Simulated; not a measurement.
# Ba2CaOsO6, PBE: a self-consistent calculation at fixed positions

Program: an electronic-structure code (development build), plane waves with its own PAW datasets. The cell matches entry 1529019 of the Crystallography Open Database, at 1.001 times its volume per atom.

## Input

Lengths are in Å, energies in eV and positions fractional. Keys for the starting density, mixing and convergence are left out.

```yaml
crystal:
  lattice:
    - [0.0, 4.181416, 4.181416]
    - [4.181416, 0.0, 4.181416]
    - [4.181416, 4.181416, 0.0]
  atoms:
    - { symbol: Ba, position: [0.25, 0.25, 0.25] }
    - { symbol: Ba, position: [0.75, 0.75, 0.75] }
    - { symbol: Ca, position: [0.5, 0.5, 0.5] }
    - { symbol: Os, position: [0.0, 0.0, 0.0] }
    - { symbol: O, position: [0.767, 0.233, 0.233] }
    - { symbol: O, position: [0.233, 0.767, 0.233] }
    - { symbol: O, position: [0.233, 0.767, 0.767] }
    - { symbol: O, position: [0.767, 0.233, 0.767] }
    - { symbol: O, position: [0.233, 0.233, 0.767] }
    - { symbol: O, position: [0.767, 0.767, 0.233] }
kpoints:
  mp_grid: { grid: [4, 4, 4], shift: [0.0, 0.0, 0.0] }
magnetization:
  spin_polarized: false
scf:
  occupations: { method: cold, width: 0.0204 }
  lower_state_search: "off"
hamiltonian:
  pseudopotentials: { kind: paw }
  xc: pbe
basis:
  ecutwfc: 420
```

## Result

- Free energy: -28513.0269 eV per cell, -2851.3027 eV per atom (its zero depends on the PAW datasets)
- Energy extrapolated to zero smearing: -28513.0266 eV per cell
- Valence electrons: 82
- k-points at the start of the run: 8
- Spin: not polarised

Electrons near each atom are the smooth valence density's integral over a sphere (radii in Å: Ba 1.40, Ca 1.40, Os 1.40, O 0.95). The spheres may overlap, only waves up to 11 Å⁻¹ are summed, and the values aren't ionic charges.

| Atom | Electrons |
|---|---|
| Ba 1 | 7.37 |
| Ba 2 | 7.37 |
| Ca 3 | 8.92 |
| Os 4 | 15.60 |
| O 5 | 5.68 |
| O 6 | 5.68 |
| O 7 | 5.68 |
| O 8 | 5.68 |
| O 9 | 5.68 |
| O 10 | 5.68 |

Long-wave Fourier components of the smooth valence density, as its integral over the cell times exp(-iG·r), in electrons:

| h k l | d, Å | Re | Im |
|---|---|---|---|
| 0 0 1 | 4.828 | 8.10 | 0.00 |
| 0 1 0 | 4.828 | 8.10 | 0.00 |
| 1 0 0 | 4.828 | 8.10 | 0.00 |
| 1 1 1 | 4.828 | 8.10 | 0.00 |
| 0 1 1 | 4.181 | 18.3 | 0.00 |
| 1 0 1 | 4.181 | 18.3 | 0.00 |
| 1 1 0 | 4.181 | 18.3 | 0.00 |
| 0 1 -1 | 2.957 | 12.4 | 0.00 |
| 1 0 -1 | 2.957 | 12.4 | 0.00 |
| 1 1 2 | 2.957 | 12.4 | 0.00 |
| 1 2 1 | 2.957 | 12.4 | 0.00 |
| 1 -1 0 | 2.957 | 12.4 | 0.00 |
| 2 1 1 | 2.957 | 12.4 | 0.00 |
| 0 1 2 | 2.522 | 1.61 | 0.00 |

This state isn't known to be the ground state.
